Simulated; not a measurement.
# Li2PbSiS4, PBEsol: a self-consistent calculation at fixed positions

Program: an electronic-structure code (development build), plane waves with its own PAW datasets. The cell is strained, with displaced atoms. It was generated, and needn't be a real material.

## Input

Lengths are in Å, energies in eV and positions fractional. Keys for the starting density, mixing and convergence are left out.

```yaml
crystal:
  lattice:
    - [-3.2294, 3.225314, 3.902044]
    - [3.224182, -3.21467, 3.88879]
    - [3.256068, 3.241338, -3.89315]
  atoms:
    - { symbol: Li, position: [0.753441, 0.25457, 0.489817] }
    - { symbol: Li, position: [0.252453, 0.740152, 0.485199] }
    - { symbol: Pb, position: [0.52066, 0.501179, 0.016675] }
    - { symbol: Si, position: [0.997759, 0.028175, 0.981999] }
    - { symbol: S, position: [0.336036, 0.339905, 0.385824] }
    - { symbol: S, position: [0.655964, 0.016546, 0.977903] }
    - { symbol: S, position: [0.944823, 0.979793, 0.603258] }
    - { symbol: S, position: [0.038299, 0.641203, 0.010431] }
kpoints:
  mp_grid: { grid: [4, 4, 4], shift: [0.5, 0.5, 0.0] }
magnetization:
  spin_polarized: false
scf:
  occupations: { method: fermi_dirac }
  lower_state_search: "off"
hamiltonian:
  pseudopotentials: { kind: paw }
  xc: pbesol
basis:
  ecutwfc: 420
```

## Result

- Free energy: -16329.0307 eV per cell, -2041.1288 eV per atom (its zero depends on the PAW datasets)
- Energy extrapolated to zero smearing: -16329.0307 eV per cell
- Valence electrons: 48
- k-points at the start of the run: 32
- Spin: not polarised

Electrons near each atom are the smooth valence density's integral over a sphere (radii in Å: Li 1.40, Pb 1.40, Si 1.40, S 1.32). The spheres may overlap, only waves up to 11 Å⁻¹ are summed, and the values aren't ionic charges.

| Atom | Electrons |
|---|---|
| Li 1 | 2.83 |
| Li 2 | 2.87 |
| Pb 3 | 11.78 |
| Si 4 | 4.13 |
| S 5 | 5.43 |
| S 6 | 5.49 |
| S 7 | 5.47 |
| S 8 | 5.27 |

Long-wave Fourier components of the smooth valence density, as its integral over the cell times exp(-iG·r), in electrons:

| h k l | d, Å | Re | Im |
|---|---|---|---|
| 1 0 -1 | 4.985 | -3.83 | 0.92 |
| 1 0 0 | 4.982 | -4.36 | 1.73 |
| 0 1 0 | 4.979 | -4.84 | -0.54 |
| 0 1 -1 | 4.969 | -5.82 | -1.35 |
| 0 0 1 | 4.596 | 9.74 | -1.10 |
| 1 -1 0 | 4.559 | 9.99 | 1.08 |
| 1 1 -1 | 3.895 | 1.02 | -0.56 |
| 1 -1 -1 | 3.240 | 4.91 | -0.25 |
| 1 -1 1 | 3.233 | 3.08 | -1.69 |
| 1 1 0 | 2.973 | 10.8 | 7.07 |
| 1 1 -2 | 2.970 | 11.6 | 8.37 |
| 2 0 -1 | 2.966 | 11.7 | -9.97 |
| 0 2 -1 | 2.957 | 11.6 | -7.92 |
| 0 1 1 | 2.723 | -7.10 | 5.89 |

This state isn't known to be the ground state.
